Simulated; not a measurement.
# Ti2B4, PBE: a self-consistent calculation at fixed positions

Program: an electronic-structure code (development build), plane waves with its own PAW datasets. The cell is a known structure type with other elements put in, at an estimated volume. It was generated, and needn't be a real material.

## Input

Lengths are in Å, energies in eV and positions fractional. Keys for the starting density, mixing and convergence are left out.

```yaml
crystal:
  lattice:
    - [-3.464253, 2.011261, 0.0]
    - [0.0, 2.011261, 3.583289]
    - [3.464253, 2.011261, 0.0]
  atoms:
    - { symbol: Ti, position: [0.0, 0.0, 0.0] }
    - { symbol: Ti, position: [0.75, 0.5, 0.25] }
    - { symbol: B, position: [0.66328, 0.0, 0.33672] }
    - { symbol: B, position: [0.33672, 0.0, 0.66328] }
    - { symbol: B, position: [0.08672, 0.5, 0.91328] }
    - { symbol: B, position: [0.41328, 0.5, 0.58672] }
kpoints:
  mp_grid: { grid: [6, 5, 6], shift: [0.0, 0.0, 0.0] }
magnetization:
  spin_polarized: false
scf:
  occupations: { method: fermi_dirac, width: 0.0939 }
  lower_state_search: "off"
hamiltonian:
  pseudopotentials: { kind: paw }
  xc: pbe
basis:
  ecutwfc: 420
```

## Result

- Free energy: -5618.7382 eV per cell, -936.4564 eV per atom (its zero depends on the PAW datasets)
- Energy extrapolated to zero smearing: -5618.6747 eV per cell
- Valence electrons: 36
- k-points at the start of the run: 55
- Spin: not polarised

Electrons near each atom are the smooth valence density's integral over a sphere (radii in Å: Ti 1.40, B 1.15). The spheres may overlap, only waves up to 11 Å⁻¹ are summed, and the values aren't ionic charges.

| Atom | Electrons |
|---|---|
| Ti 1 | 12.12 |
| Ti 2 | 12.12 |
| B 3 | 2.99 |
| B 4 | 2.99 |
| B 5 | 2.99 |
| B 6 | 2.99 |

Long-wave Fourier components of the smooth valence density, as its integral over the cell times exp(-iG·r), in electrons:

| h k l | d, Å | Re | Im |
|---|---|---|---|
| 1 0 0 | 3.130 | 6.16 | 6.16 |
| 0 0 1 | 3.130 | 6.16 | -6.16 |
| 0 1 1 | 3.130 | 6.16 | 6.16 |
| 1 1 0 | 3.130 | 6.16 | -6.16 |
| 1 -1 -1 | 2.491 | 10.6 | 0.00 |
| 1 1 -1 | 2.491 | 10.6 | 0.00 |
| 0 1 -1 | 1.969 | 4.19 | -4.19 |
| 0 2 1 | 1.969 | 4.19 | -4.19 |
| 1 2 0 | 1.969 | 4.19 | 4.19 |
| 1 -1 0 | 1.969 | 4.19 | -4.19 |
| 2 0 -1 | 1.929 | 5.48 | -5.48 |
| 1 0 -2 | 1.929 | 5.48 | -5.48 |
| 1 -1 -2 | 1.929 | 5.48 | 5.48 |
| 2 1 -1 | 1.929 | 5.48 | 5.48 |

This state isn't known to be the ground state.
